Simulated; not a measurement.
# Co5Tb, PBE: a self-consistent calculation at fixed positions

Program: an electronic-structure code (development build), plane waves with its own PAW datasets. The cell is strained, with displaced atoms. It was generated, and needn't be a real material.

## Input

Lengths are in Å, energies in eV and positions fractional. Keys for the starting density, mixing and convergence are left out.

```yaml
crystal:
  lattice:
    - [4.922537, 0.00588, 0.035177]
    - [-2.456176, 4.257368, -0.017279]
    - [0.028315, 0.000288, 3.964533]
  atoms:
    - { symbol: Co, position: [0.320381, 0.662465, 0.009853], spin: 3.0 }
    - { symbol: Co, position: [0.683616, 0.377125, 0.038041], spin: -3.0 }
    - { symbol: Co, position: [0.505503, 0.008798, 0.477541], spin: 3.0 }
    - { symbol: Co, position: [0.493011, 0.492268, 0.514922], spin: -3.0 }
    - { symbol: Co, position: [0.011365, 0.491424, 0.486164], spin: 3.0 }
    - { symbol: Tb, position: [0.989656, 0.986591, 0.034549], spin: -6.0 }
kpoints:
  mp_grid: { grid: [4, 4, 5], shift: [0.5, 0.5, 0.5] }
magnetization:
  spin_polarized: true
scf:
  occupations: { method: gaussian, width: 0.0171 }
hamiltonian:
  pseudopotentials: { kind: paw }
  xc: pbe
basis:
  ecutwfc: 420
```

## Result

- Free energy: -35574.7439 eV per cell, -5929.1240 eV per atom (its zero depends on the PAW datasets)
- Energy extrapolated to zero smearing: -35574.7431 eV per cell
- Valence electrons: 104
- k-points at the start of the run: 40
- Spin: collinear
- Total spin moment of the cell: about -13.0 μB

Electrons near each atom are the smooth valence density's integral over a sphere (radii in Å: Co 1.39, Tb 1.40). The spheres may overlap, only waves up to 11 Å⁻¹ are summed, and the values aren't ionic charges. The spin moments are the program's own, from other spheres that don't overlap.

| Atom | Electrons | Spin moment, μB |
|---|---|---|
| Co 1 | 16.97 | -1.52 |
| Co 2 | 16.97 | -1.51 |
| Co 3 | 16.86 | -1.57 |
| Co 4 | 16.97 | -1.53 |
| Co 5 | 16.99 | -1.53 |
| Tb 6 | 16.85 | -5.80 |

Long-wave Fourier components of the smooth valence density, as its integral over the cell times exp(-iG·r), in electrons:

| h k l | d, Å | Re | Im |
|---|---|---|---|
| 1 0 0 | 4.266 | -12.2 | -0.08 |
| 0 1 0 | 4.260 | -18.1 | 1.19 |
| 1 -1 0 | 4.258 | -13.0 | -0.29 |
| 0 0 1 | 3.964 | -0.79 | -9.15 |
| 1 0 1 | 2.922 | 15.3 | 0.16 |
| 1 -1 1 | 2.919 | 10.2 | 0.62 |
| 0 1 1 | 2.902 | 6.92 | 3.31 |
| 0 1 -1 | 2.902 | 9.50 | 6.75 |
| 1 0 -1 | 2.886 | 10.8 | 2.91 |
| 1 -1 -1 | 2.884 | 14.2 | -5.37 |
| 1 1 0 | 2.463 | 19.8 | 0.71 |
| 2 -1 0 | 2.461 | 20.9 | 4.26 |
| 1 -2 0 | 2.458 | 19.4 | 1.88 |
| 2 0 0 | 2.133 | 25.0 | 0.13 |

This state isn't known to be the ground state. An open f shell has many self-consistent states, and a run often ends in a higher one.
